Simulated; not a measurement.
# TlYb3, ωPBEh: a self-consistent calculation at fixed positions

Program: an electronic-structure code (development build), plane waves with its own PAW datasets. The cell is a known structure type with other elements put in, then strained and with its atoms displaced. It was generated, and needn't be a real material.

## Input

Lengths are in Å, energies in eV and positions fractional. Keys for the starting density, mixing and convergence are left out.

```yaml
crystal:
  lattice:
    - [4.808957, -0.019573, 0.000711]
    - [-0.019573, 4.819615, -0.043783]
    - [0.000711, -0.043783, 4.758712]
  atoms:
    - { symbol: Tl, position: [0.989914, 0.944196, 0.933572] }
    - { symbol: Yb, position: [0.995124, 0.406766, 0.498703] }
    - { symbol: Yb, position: [0.516523, 0.964447, 0.434302] }
    - { symbol: Yb, position: [0.411678, 0.477799, 0.98956] }
kpoints:
  mp_grid: { grid: [2, 2, 3], shift: [0, 0, 0] }
magnetization:
  spin_polarized: false
scf:
  occupations: { method: fermi_dirac }
hamiltonian:
  pseudopotentials: { kind: paw }
  xc: wpbeh
basis:
  ecutwfc: 420
```

## Result

The hybrid ran on the mesh above. Its free energy and density were then corrected to a 4×4×4 mesh, by adding the change that a PBE run showed between the two meshes.

- Free energy: -52790.6410 eV per cell, -13197.6603 eV per atom (its zero depends on the PAW datasets)
- Valence electrons: 85
- k-points at the start of the run: 8
- Spin: not polarised

Electrons near each atom are the smooth valence density's integral over a sphere (radii in Å: Tl 1.40, Yb 1.40). The spheres may overlap, only waves up to 11 Å⁻¹ are summed, and the values aren't ionic charges.

| Atom | Electrons |
|---|---|
| Tl 1 | 11.46 |
| Yb 2 | 22.19 |
| Yb 3 | 22.16 |
| Yb 4 | 22.19 |

Long-wave Fourier components of the smooth valence density, as its integral over the cell times exp(-iG·r), in electrons:

| h k l | d, Å | Re | Im |
|---|---|---|---|
| 0 1 0 | 4.819 | -7.82 | -6.10 |
| 1 0 0 | 4.809 | -7.13 | -7.32 |
| 0 0 1 | 4.758 | -9.44 | -2.88 |
| 1 -1 0 | 3.418 | -7.93 | 19.9 |
| 0 1 -1 | 3.417 | -12.2 | 11.1 |
| 1 1 0 | 3.390 | -11.1 | 2.16 |
| 1 0 1 | 3.383 | -8.10 | -1.90 |
| 1 0 -1 | 3.382 | -10.4 | -20.0 |
| 0 1 1 | 3.355 | -11.1 | 1.24 |
| 1 -1 1 | 2.793 | 49.4 | 1.26 |
| 1 1 -1 | 2.778 | 46.9 | 13.7 |
| 1 -1 -1 | 2.759 | 44.3 | -17.6 |
| 1 1 1 | 2.745 | 41.5 | 32.3 |
| 0 2 0 | 2.409 | 36.1 | 26.6 |

This state isn't known to be the ground state.
